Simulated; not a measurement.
# MgAlSb5, r2SCAN: a self-consistent calculation at fixed positions

Program: an electronic-structure code (development build), plane waves with its own PAW datasets. The cell is a known structure type with other elements put in, then strained and with its atoms displaced. It was generated, and needn't be a real material.

## Input

Lengths are in Å, energies in eV and positions fractional. Keys for the starting density, mixing and convergence are left out.

```yaml
crystal:
  lattice:
    - [0.096795, -0.005886, 4.48523]
    - [4.738182, -3.95545, 2.346982]
    - [4.451539, 3.730099, -2.14842]
  atoms:
    - { symbol: Mg, position: [0.982514, 0.033726, 0.960513] }
    - { symbol: Al, position: [0.977896, 0.512131, 0.511432] }
    - { symbol: Sb, position: [0.050146, 0.718347, 0.748887] }
    - { symbol: Sb, position: [0.973899, 0.257972, 0.241855] }
    - { symbol: Sb, position: [0.443881, 0.495431, 0.460834] }
    - { symbol: Sb, position: [0.749923, 0.787431, 0.252672] }
    - { symbol: Sb, position: [0.166837, 0.229603, 0.753571] }
kpoints:
  mp_grid: { grid: [5, 3, 3], shift: [0.0, 0.0, 0.5] }
magnetization:
  spin_polarized: false
scf:
  occupations: { method: fermi_dirac }
  lower_state_search: "off"
hamiltonian:
  pseudopotentials: { kind: paw }
  xc: r2scan
basis:
  ecutwfc: 500
```

## Result

- Free energy: -34946.9558 eV per cell, -4992.4223 eV per atom (its zero depends on the PAW datasets)
- Energy extrapolated to zero smearing: -34946.9048 eV per cell
- Valence electrons: 88
- k-points at the start of the run: 23
- Spin: not polarised

Electrons near each atom are the smooth valence density's integral over a sphere (radii in Å: Mg 1.40, Al 1.40, Sb 1.40). The spheres may overlap, only waves up to 11 Å⁻¹ are summed, and the values aren't ionic charges.

| Atom | Electrons |
|---|---|
| Mg 1 | 9.65 |
| Al 2 | 4.94 |
| Sb 3 | 13.55 |
| Sb 4 | 13.35 |
| Sb 5 | 13.57 |
| Sb 6 | 13.47 |
| Sb 7 | 13.61 |

Long-wave Fourier components of the smooth valence density, as its integral over the cell times exp(-iG·r), in electrons:

| h k l | d, Å | Re | Im |
|---|---|---|---|
| 0 1 0 | 6.034 | -4.72 | -2.59 |
| 0 0 1 | 5.748 | -5.08 | -0.72 |
| 0 1 1 | 4.588 | 20.9 | -0.88 |
| 1 1 0 | 4.098 | -0.10 | -0.97 |
| 1 0 -1 | 3.961 | -7.36 | -5.54 |
| 1 1 -1 | 3.872 | 10.4 | -6.71 |
| 1 0 0 | 3.868 | 25.0 | -2.82 |
| 0 1 -1 | 3.836 | 18.7 | -4.15 |
| 1 2 0 | 3.054 | -29.2 | -8.82 |
| 0 2 0 | 3.017 | -17.7 | -3.37 |
| 1 1 1 | 2.976 | -9.54 | -3.33 |
| 1 -1 -1 | 2.939 | -15.9 | 3.37 |
| 0 2 1 | 2.890 | 7.82 | -3.79 |
| 0 0 2 | 2.874 | -20.1 | 6.95 |

This state isn't known to be the ground state.
